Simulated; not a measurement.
# Se4Al4Tl4, a composed functional: a self-consistent calculation at fixed positions

Program: an electronic-structure code (development build), plane waves with its own PAW datasets. The cell is a known structure type with other elements put in, then strained and with its atoms displaced. It was generated, and needn't be a real material.

## Input

Lengths are in Å, energies in eV and positions fractional. Keys for the starting density, mixing and convergence are left out.

```yaml
crystal:
  lattice:
    - [7.373772, -0.08621, 0.148114]
    - [-0.05348, 4.536707, -0.057353]
    - [0.172175, -0.107471, 8.42517]
  atoms:
    - { symbol: Se, position: [0.308155, 0.270677, 0.124007] }
    - { symbol: Se, position: [0.181849, 0.781233, 0.580598] }
    - { symbol: Se, position: [0.812316, 0.254918, 0.39383] }
    - { symbol: Se, position: [0.685044, 0.752108, 0.892063] }
    - { symbol: Al, position: [0.674614, 0.24313, 0.086895] }
    - { symbol: Al, position: [0.827893, 0.751455, 0.569463] }
    - { symbol: Al, position: [0.170132, 0.226668, 0.433711] }
    - { symbol: Al, position: [0.336368, 0.748064, 0.93533] }
    - { symbol: Tl, position: [0.480966, 0.234646, 0.679558] }
    - { symbol: Tl, position: [0.986855, 0.736082, 0.175401] }
    - { symbol: Tl, position: [0.013634, 0.232162, 0.845207] }
    - { symbol: Tl, position: [0.489271, 0.700111, 0.336028] }
kpoints:
  mp_grid: { grid: [3, 4, 2], shift: [0.5, 0.0, 0.0] }
magnetization:
  spin_polarized: false
scf:
  occupations: { method: fermi_dirac }
  lower_state_search: "off"
hamiltonian:
  pseudopotentials: { kind: paw }
  xc: { exchange: r2scan, correlation: pbesol }
total_charge: -2
basis:
  ecutwfc: 500
```

## Result

- Free energy: -69978.2067 eV per cell, -5831.5172 eV per atom (its zero depends on the PAW datasets)
- Energy extrapolated to zero smearing: -69978.1073 eV per cell
- Valence electrons: 130
- k-points at the start of the run: 14
- Spin: not polarised

Electrons near each atom are the smooth valence density's integral over a sphere (radii in Å: Se 1.40, Al 1.40, Tl 1.40). The spheres may overlap, only waves up to 11 Å⁻¹ are summed, and the values aren't ionic charges.

| Atom | Electrons |
|---|---|
| Se 1 | 15.15 |
| Se 2 | 15.22 |
| Se 3 | 15.17 |
| Se 4 | 15.14 |
| Al 5 | 1.92 |
| Al 6 | 1.94 |
| Al 7 | 2.05 |
| Al 8 | 1.94 |
| Tl 9 | 11.33 |
| Tl 10 | 11.35 |
| Tl 11 | 11.32 |
| Tl 12 | 11.34 |

Long-wave Fourier components of the smooth valence density, as its integral over the cell times exp(-iG·r), in electrons:

| h k l | d, Å | Re | Im |
|---|---|---|---|
| 0 0 1 | 8.418 | -1.82 | -3.61 |
| 1 0 0 | 7.368 | 0.60 | -2.11 |
| 1 0 1 | 5.658 | -0.62 | 0.90 |
| 1 0 -1 | 5.437 | 1.05 | 3.94 |
| 0 1 0 | 4.535 | -0.91 | -0.53 |
| 0 0 2 | 4.209 | -2.94 | 3.22 |
| 0 1 -1 | 4.034 | 0.48 | -8.74 |
| 0 1 1 | 3.952 | -4.14 | 5.79 |
| 1 -1 0 | 3.902 | 5.83 | -1.11 |
| 1 1 0 | 3.823 | 1.20 | -0.99 |
| 1 0 2 | 3.720 | -35.4 | -0.48 |
| 2 0 0 | 3.684 | -3.48 | 1.71 |
| 1 -1 1 | 3.599 | 32.5 | 5.95 |
| 1 0 -2 | 3.593 | 42.9 | -0.36 |

This state isn't known to be the ground state.
